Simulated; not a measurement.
# FeAl15P16, PBE: a self-consistent calculation at fixed positions

Program: an electronic-structure code (development build), plane waves with its own PAW datasets. The cell is a crystal's, with a point defect. It was generated, and needn't be a real material.

## Input

Lengths are in Å, energies in eV and positions fractional. Keys for the starting density, mixing and convergence are left out.

```yaml
crystal:
  lattice:
    - [-5.42421393, 5.42421393, 5.42421393]
    - [5.42421393, -5.42421393, 5.42421393]
    - [5.42421393, 5.42421393, -5.42421393]
  atoms:
    - { symbol: Fe, position: [0.0, 0.0, 0.0], spin: 4.0 }
    - { symbol: Al, position: [0.0, 0.25, 0.75] }
    - { symbol: Al, position: [0.0, 0.5, 0.5] }
    - { symbol: Al, position: [0.0, 0.75, 0.25] }
    - { symbol: Al, position: [0.25, 0.0, 0.75] }
    - { symbol: Al, position: [0.25, 0.25, 0.5] }
    - { symbol: Al, position: [0.25, 0.5, 0.25] }
    - { symbol: Al, position: [0.25, 0.75, 0.0] }
    - { symbol: Al, position: [0.5, 0.0, 0.5] }
    - { symbol: Al, position: [0.5, 0.25, 0.25] }
    - { symbol: Al, position: [0.5, 0.5, 0.0] }
    - { symbol: Al, position: [0.5, 0.75, 0.75] }
    - { symbol: Al, position: [0.75, 0.0, 0.25] }
    - { symbol: Al, position: [0.75, 0.25, 0.0] }
    - { symbol: Al, position: [0.75, 0.5, 0.75] }
    - { symbol: Al, position: [0.75, 0.75, 0.5] }
    - { symbol: P, position: [0.25, 0.25, 0.25] }
    - { symbol: P, position: [0.25, 0.5, 0.0] }
    - { symbol: P, position: [0.25, 0.75, 0.75] }
    - { symbol: P, position: [0.25, 0.0, 0.5] }
    - { symbol: P, position: [0.5, 0.25, 0.0] }
    - { symbol: P, position: [0.5, 0.5, 0.75] }
    - { symbol: P, position: [0.5, 0.75, 0.5] }
    - { symbol: P, position: [0.5, 0.0, 0.25] }
    - { symbol: P, position: [0.75, 0.25, 0.75] }
    - { symbol: P, position: [0.75, 0.5, 0.5] }
    - { symbol: P, position: [0.75, 0.75, 0.25] }
    - { symbol: P, position: [0.75, 0.0, 0.0] }
    - { symbol: P, position: [0.0, 0.25, 0.5] }
    - { symbol: P, position: [0.0, 0.5, 0.25] }
    - { symbol: P, position: [0.0, 0.75, 0.0] }
    - { symbol: P, position: [0.0, 0.0, 0.75] }
kpoints:
  mp_grid: { grid: [3, 3, 3], shift: [0.0, 0.0, 0.0] }
magnetization:
  spin_polarized: true
scf:
  occupations: { method: fermi_dirac, width: 0.0456 }
hamiltonian:
  pseudopotentials: { kind: paw }
  xc: pbe
basis:
  ecutwfc: 420
total_charge: -1
```

## Result

- Free energy: -24645.2989 eV per cell, -770.1656 eV per atom (its zero depends on the PAW datasets)
- Energy extrapolated to zero smearing: -24645.2688 eV per cell
- Valence electrons: 142
- k-points at the start of the run: 4
- Spin: collinear
- Total spin moment of the cell: about 4.0 μB

Electrons near each atom are the smooth valence density's integral over a sphere (radii in Å: Fe 1.40, Al 1.40, P 1.39). The spheres may overlap, only waves up to 11 Å⁻¹ are summed, and the values aren't ionic charges. The spin moments are the program's own, from other spheres that don't overlap.

| Atom | Electrons | Spin moment, μB |
|---|---|---|
| Fe 1 | 15.59 | 2.90 |
| Al 2 | 2.39 | 0.01 |
| Al 3 | 2.40 | 0.00 |
| Al 4 | 2.39 | 0.01 |
| Al 5 | 2.39 | 0.01 |
| Al 6 | 2.39 | 0.01 |
| Al 7 | 2.39 | 0.01 |
| Al 8 | 2.39 | 0.01 |
| Al 9 | 2.40 | 0.00 |
| Al 10 | 2.39 | 0.01 |
| Al 11 | 2.40 | 0.00 |
| Al 12 | 2.39 | 0.01 |
| Al 13 | 2.39 | 0.01 |
| Al 14 | 2.39 | 0.01 |
| Al 15 | 2.39 | 0.01 |
| Al 16 | 2.39 | 0.01 |
| P 17 | 4.80 | 0.04 |
| P 18 | 4.82 | 0.01 |
| P 19 | 4.82 | 0.01 |
| P 20 | 4.82 | 0.01 |
| P 21 | 4.82 | 0.01 |
| P 22 | 4.82 | 0.01 |
| P 23 | 4.82 | 0.01 |
| P 24 | 4.82 | 0.01 |
| P 25 | 4.82 | 0.01 |
| P 26 | 4.82 | 0.01 |
| P 27 | 4.82 | 0.01 |
| P 28 | 4.80 | 0.04 |
| P 29 | 4.82 | 0.01 |
| P 30 | 4.82 | 0.01 |
| P 31 | 4.80 | 0.04 |
| P 32 | 4.80 | 0.04 |

Long-wave Fourier components of the smooth valence density, as its integral over the cell times exp(-iG·r), in electrons:

| h k l | d, Å | Re | Im |
|---|---|---|---|
| 0 0 1 | 7.671 | 12.8 | 0.00 |
| 0 1 0 | 7.671 | 12.8 | 0.00 |
| 0 1 -1 | 7.671 | 12.8 | 0.00 |
| 1 0 0 | 7.671 | 12.8 | 0.00 |
| 1 0 -1 | 7.671 | 12.8 | 0.00 |
| 1 -1 0 | 7.671 | 12.8 | 0.00 |
| 1 1 -1 | 5.424 | 12.4 | 0.00 |
| 1 -1 1 | 5.424 | 12.4 | 0.00 |
| 1 -1 -1 | 5.424 | 12.4 | 0.00 |
| 0 1 1 | 4.429 | 12.1 | 0.07 |
| 0 1 -2 | 4.429 | 12.1 | 0.07 |
| 0 2 -1 | 4.429 | 12.1 | -0.07 |
| 1 0 1 | 4.429 | 12.1 | 0.07 |
| 1 0 -2 | 4.429 | 12.1 | 0.07 |

This state isn't known to be the ground state.
